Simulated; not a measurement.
# Cu4F2, LDA: a self-consistent calculation at fixed positions

Program: an electronic-structure code (development build), plane waves with its own PAW datasets. The cell is a known structure type with other elements put in, at an estimated volume. It was generated, and needn't be a real material.

## Input

Lengths are in Å, energies in eV and positions fractional. Keys for the starting density, mixing and convergence are left out.

```yaml
crystal:
  lattice:
    - [4.43681976, 0.0, 0.0]
    - [0.0, 4.43681976, 0.0]
    - [0.0, 0.0, 4.43681976]
  atoms:
    - { symbol: Cu, position: [0.25, 0.25, 0.25] }
    - { symbol: Cu, position: [0.75, 0.75, 0.25] }
    - { symbol: Cu, position: [0.25, 0.75, 0.75] }
    - { symbol: Cu, position: [0.75, 0.25, 0.75] }
    - { symbol: F, position: [0.0, 0.0, 0.0] }
    - { symbol: F, position: [0.5, 0.5, 0.5] }
kpoints:
  mp_grid: { grid: [4, 4, 4], shift: [0.5, 0.5, 0.5] }
magnetization:
  spin_polarized: false
scf:
  occupations: { method: gaussian, width: 0.1139 }
  lower_state_search: "off"
hamiltonian:
  pseudopotentials: { kind: paw }
  xc: lda
basis:
  ecutwfc: 420
```

## Result

- Free energy: -27804.0329 eV per cell, -4634.0055 eV per atom (its zero depends on the PAW datasets)
- Energy extrapolated to zero smearing: -27804.0226 eV per cell
- Valence electrons: 90
- k-points at the start of the run: 4
- Spin: not polarised

Electrons near each atom are the smooth valence density's integral over a sphere (radii in Å: Cu 1.40, F 0.96). The spheres may overlap, only waves up to 11 Å⁻¹ are summed, and the values aren't ionic charges.

| Atom | Electrons |
|---|---|
| Cu 1 | 18.74 |
| Cu 2 | 18.74 |
| Cu 3 | 18.74 |
| Cu 4 | 18.74 |
| F 5 | 6.75 |
| F 6 | 6.75 |

Long-wave Fourier components of the smooth valence density, as its integral over the cell times exp(-iG·r), in electrons:

| h k l | d, Å | Re | Im |
|---|---|---|---|
| 0 1 1 | 3.137 | 10.8 | 0.00 |
| 0 1 -1 | 3.137 | 10.8 | 0.00 |
| 1 0 1 | 3.137 | 10.8 | 0.00 |
| 1 0 -1 | 3.137 | 10.8 | 0.00 |
| 1 1 0 | 3.137 | 10.8 | 0.00 |
| 1 -1 0 | 3.137 | 10.8 | 0.00 |
| 1 1 1 | 2.562 | 0.00 | 53.8 |
| 1 1 -1 | 2.562 | 0.00 | -53.8 |
| 1 -1 1 | 2.562 | 0.00 | -53.8 |
| 1 -1 -1 | 2.562 | 0.00 | 53.8 |
| 0 0 2 | 2.218 | -40.6 | 0.00 |
| 0 2 0 | 2.218 | -40.6 | 0.00 |
| 2 0 0 | 2.218 | -40.6 | 0.00 |
| 1 1 2 | 1.811 | 7.05 | 0.00 |

This state isn't known to be the ground state.
